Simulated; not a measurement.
# Mn2Ga12Gd4, PBE: a self-consistent calculation at fixed positions

Program: an electronic-structure code (development build), plane waves with its own PAW datasets. The cell is a slab in vacuum. It was generated, and needn't be a real material.

## Input

Lengths are in Å, energies in eV and positions fractional. Keys for the starting density, mixing and convergence are left out.

```yaml
crystal:
  lattice:
    - [6.026367, 0.0, 0.0]
    - [3.003518, -5.220125, 0.0]
    - [0.0, 0.0, 16.860257]
  atoms:
    - { symbol: Mn, position: [0.659309, 0.665855, 0.148954] }
    - { symbol: Mn, position: [0.002129, 0.009753, 0.440462] }
    - { symbol: Ga, position: [0.875948, 0.252437, 0.069859] }
    - { symbol: Ga, position: [0.179738, 0.607606, 0.356425] }
    - { symbol: Ga, position: [0.474031, 0.460352, 0.231286] }
    - { symbol: Ga, position: [0.815962, 0.802684, 0.529171] }
    - { symbol: Ga, position: [0.487995, 0.067102, 0.223213] }
    - { symbol: Ga, position: [0.834411, 0.358872, 0.521109] }
    - { symbol: Ga, position: [0.859397, 0.838373, 0.064662] }
    - { symbol: Ga, position: [0.174412, 0.208433, 0.351798] }
    - { symbol: Ga, position: [0.277619, 0.880195, 0.068292] }
    - { symbol: Ga, position: [0.612231, 0.195957, 0.34834] }
    - { symbol: Ga, position: [0.031974, 0.466934, 0.221497] }
    - { symbol: Ga, position: [0.374413, 0.808335, 0.518508] }
    - { symbol: Gd, position: [0.316384, 0.342746, 0.074688] }
    - { symbol: Gd, position: [0.679118, 0.681614, 0.36266] }
    - { symbol: Gd, position: [0.997809, 0.018129, 0.215826] }
    - { symbol: Gd, position: [0.349342, 0.328526, 0.514264] }
kpoints:
  mp_grid: { grid: [4, 4, 1], shift: [0.0, 0.5, 0.0] }
magnetization:
  spin_polarized: false
scf:
  occupations: { method: fermi_dirac }
  lower_state_search: "off"
hamiltonian:
  pseudopotentials: { kind: paw }
  xc: pbe
basis:
  ecutwfc: 420
```

## Result

- Free energy: -90497.2790 eV per cell, -5027.6266 eV per atom (its zero depends on the PAW datasets)
- Energy extrapolated to zero smearing: -90495.5294 eV per cell
- Valence electrons: 258
- k-points at the start of the run: 8
- Spin: not polarised

Electrons near each atom are the smooth valence density's integral over a sphere (radii in Å: Mn 1.40, Ga 1.40, Gd 1.40). The spheres may overlap, only waves up to 11 Å⁻¹ are summed, and the values aren't ionic charges.

| Atom | Electrons |
|---|---|
| Mn 1 | 14.72 |
| Mn 2 | 14.70 |
| Ga 3 | 12.21 |
| Ga 4 | 12.34 |
| Ga 5 | 12.46 |
| Ga 6 | 12.03 |
| Ga 7 | 12.46 |
| Ga 8 | 12.14 |
| Ga 9 | 12.12 |
| Ga 10 | 12.37 |
| Ga 11 | 12.20 |
| Ga 12 | 12.42 |
| Ga 13 | 12.45 |
| Ga 14 | 12.09 |
| Gd 15 | 15.96 |
| Gd 16 | 15.96 |
| Gd 17 | 16.05 |
| Gd 18 | 15.91 |

Long-wave Fourier components of the smooth valence density, as its integral over the cell times exp(-iG·r), in electrons:

| h k l | d, Å | Re | Im |
|---|---|---|---|
| 0 0 1 | 16.860 | -34.6 | -133 |
| 0 0 2 | 8.430 | 28.8 | -24.8 |
| 0 0 3 | 5.620 | -31.3 | -23.2 |
| 1 0 0 | 5.223 | 5.71 | -0.96 |
| 0 1 0 | 5.220 | 0.88 | -8.43 |
| 1 1 0 | 5.215 | -4.55 | 1.87 |
| 1 0 1 | 4.989 | 0.39 | -2.26 |
| 1 0 -1 | 4.989 | 2.49 | -0.29 |
| 0 1 1 | 4.987 | -5.60 | 2.23 |
| 0 1 -1 | 4.987 | 11.3 | -1.05 |
| 1 1 1 | 4.982 | 2.30 | 2.28 |
| 1 1 -1 | 4.982 | -1.90 | -5.19 |
| 1 0 2 | 4.440 | 14.7 | 0.52 |
| 1 0 -2 | 4.440 | 4.98 | -4.46 |

This state isn't known to be the ground state.
